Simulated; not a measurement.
# Fe6O8, PBE: a self-consistent calculation at fixed positions

Program: an electronic-structure code (development build), plane waves with its own PAW datasets. The cell matches entry 9005836 of the Crystallography Open Database, at 0.991 times its volume per atom.

## Input

Lengths are in Å, energies in eV and positions fractional. Keys for the starting density, mixing and convergence are left out.

```yaml
crystal:
  lattice:
    - [0.0, 4.185224, 4.185224]
    - [4.185224, 0.0, 4.185224]
    - [4.185224, 4.185224, 0.0]
  atoms:
    - { symbol: Fe, position: [0.125, 0.125, 0.125] }
    - { symbol: Fe, position: [0.875, 0.875, 0.875] }
    - { symbol: Fe, position: [0.5, 0.5, 0.5] }
    - { symbol: Fe, position: [0.0, 0.5, 0.5] }
    - { symbol: Fe, position: [0.5, 0.5, 0.0] }
    - { symbol: Fe, position: [0.5, 0.0, 0.5] }
    - { symbol: O, position: [0.2549, 0.2549, 0.2549] }
    - { symbol: O, position: [0.2647, 0.7451, 0.7451] }
    - { symbol: O, position: [0.2549, 0.2549, 0.7353] }
    - { symbol: O, position: [0.7451, 0.2647, 0.7451] }
    - { symbol: O, position: [0.7353, 0.2549, 0.2549] }
    - { symbol: O, position: [0.7451, 0.7451, 0.7451] }
    - { symbol: O, position: [0.2549, 0.7353, 0.2549] }
    - { symbol: O, position: [0.7451, 0.7451, 0.2647] }
kpoints:
  mp_grid: { grid: [4, 4, 4], shift: [0.0, 0.0, 0.0] }
magnetization:
  spin_polarized: false
scf:
  occupations: { method: fermi_dirac, width: 0.088 }
  lower_state_search: "off"
hamiltonian:
  pseudopotentials: { kind: paw }
  xc: pbe
basis:
  ecutwfc: 420
```

## Result

- Free energy: -31415.0438 eV per cell, -2243.9317 eV per atom (its zero depends on the PAW datasets)
- Energy extrapolated to zero smearing: -31414.7540 eV per cell
- Valence electrons: 144
- k-points at the start of the run: 8
- Spin: not polarised

Electrons near each atom are the smooth valence density's integral over a sphere (radii in Å: Fe 1.40, O 0.95). The spheres may overlap, only waves up to 11 Å⁻¹ are summed, and the values aren't ionic charges.

| Atom | Electrons |
|---|---|
| Fe 1 | 16.32 |
| Fe 2 | 16.32 |
| Fe 3 | 15.94 |
| Fe 4 | 15.94 |
| Fe 5 | 15.94 |
| Fe 6 | 15.94 |
| O 7 | 5.63 |
| O 8 | 5.63 |
| O 9 | 5.63 |
| O 10 | 5.63 |
| O 11 | 5.63 |
| O 12 | 5.63 |
| O 13 | 5.63 |
| O 14 | 5.63 |

Long-wave Fourier components of the smooth valence density, as its integral over the cell times exp(-iG·r), in electrons:

| h k l | d, Å | Re | Im |
|---|---|---|---|
| 0 0 1 | 4.833 | -10.1 | 0.00 |
| 0 1 0 | 4.833 | -10.1 | 0.00 |
| 1 0 0 | 4.833 | -10.1 | 0.00 |
| 1 1 1 | 4.833 | 10.1 | 0.00 |
| 0 1 -1 | 2.959 | 22.6 | 0.00 |
| 1 0 -1 | 2.959 | 22.6 | 0.00 |
| 1 1 2 | 2.959 | -22.6 | 0.00 |
| 1 2 1 | 2.959 | -22.6 | 0.00 |
| 1 -1 0 | 2.959 | 22.6 | 0.00 |
| 2 1 1 | 2.959 | -22.6 | 0.00 |
| 0 1 2 | 2.524 | -34.4 | 0.00 |
| 0 2 1 | 2.524 | -34.4 | 0.00 |
| 1 0 2 | 2.524 | -34.4 | 0.00 |
| 1 1 -1 | 2.524 | 34.4 | 0.00 |

This state isn't known to be the ground state.
